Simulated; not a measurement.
# Rb4S5SeSi2, a composed functional: a self-consistent calculation at fixed positions

Program: an electronic-structure code (development build), plane waves with its own PAW datasets. The cell is a crystal's, with a point defect. It was generated, and needn't be a real material.

## Input

Lengths are in Å, energies in eV and positions fractional. Keys for the starting density, mixing and convergence are left out.

```yaml
crystal:
  lattice:
    - [-0.032747, 6.97742, -0.025173]
    - [6.669972, -3.520269, 0.007437]
    - [-1.145291, 3.52267, -7.96644]
  atoms:
    - { symbol: Rb, position: [0.583472, 0.802866, 0.647646] }
    - { symbol: Rb, position: [0.415787, 0.196002, 0.357583] }
    - { symbol: Rb, position: [0.819755, 0.409561, 0.816277] }
    - { symbol: Rb, position: [0.182911, 0.57722, 0.198769] }
    - { symbol: S, position: [0.116083, 0.847508, 0.62002] }
    - { symbol: S, position: [0.889197, 0.174468, 0.385011] }
    - { symbol: Se, position: [0.278198, 0.356222, 0.79916] }
    - { symbol: S, position: [0.737204, 0.672627, 0.221374] }
    - { symbol: S, position: [0.224157, 0.966024, 0.978007] }
    - { symbol: S, position: [0.779559, 0.002715, 0.98759] }
    - { symbol: Si, position: [0.12424, 0.077397, 0.81704] }
    - { symbol: Si, position: [0.878409, 0.950598, 0.1631] }
kpoints:
  mp_grid: { grid: [3, 3, 3], shift: [0.0, 0.0, 0.5] }
magnetization:
  spin_polarized: false
scf:
  occupations: { method: fermi_dirac, width: 0.1209 }
  lower_state_search: "off"
hamiltonian:
  pseudopotentials: { kind: paw }
  xc: { exchange: r2scan, correlation: pbe }
basis:
  ecutwfc: 500
```

## Result

- Free energy: -24409.8701 eV per cell, -2034.1558 eV per atom (its zero depends on the PAW datasets)
- Energy extrapolated to zero smearing: -24409.8701 eV per cell
- Valence electrons: 90
- k-points at the start of the run: 14
- Spin: not polarised

Electrons near each atom are the smooth valence density's integral over a sphere (radii in Å: Rb 1.40, S 1.32, Se 1.40, Si 1.40). The spheres may overlap, only waves up to 11 Å⁻¹ are summed, and the values aren't ionic charges.

| Atom | Electrons |
|---|---|
| Rb 1 | 7.47 |
| Rb 2 | 7.47 |
| Rb 3 | 7.46 |
| Rb 4 | 7.47 |
| S 5 | 5.51 |
| S 6 | 5.41 |
| Se 7 | 15.55 |
| S 8 | 5.57 |
| S 9 | 5.47 |
| S 10 | 5.62 |
| Si 11 | 4.70 |
| Si 12 | 4.14 |

Long-wave Fourier components of the smooth valence density, as its integral over the cell times exp(-iG·r), in electrons:

| h k l | d, Å | Re | Im |
|---|---|---|---|
| 0 0 1 | 7.955 | 7.26 | 10.4 |
| 0 1 0 | 6.588 | 1.66 | -7.27 |
| 1 -1 1 | 5.912 | 0.12 | 9.99 |
| 1 0 0 | 5.849 | 4.07 | -9.50 |
| 1 -1 0 | 5.631 | 12.4 | 5.47 |
| 1 0 1 | 5.622 | 15.5 | -4.46 |
| 0 1 -1 | 5.463 | -9.30 | 2.41 |
| 0 1 1 | 4.758 | 4.37 | -5.92 |
| 1 -1 2 | 4.178 | -3.53 | -0.45 |
| 1 0 -1 | 4.137 | -3.05 | -0.76 |
| 0 0 2 | 3.977 | -18.6 | 8.33 |
| 1 0 2 | 3.903 | 6.07 | 6.93 |
| 1 -1 -1 | 3.890 | 5.62 | -5.91 |
| 1 -2 1 | 3.736 | -7.89 | -6.11 |

This state isn't known to be the ground state.
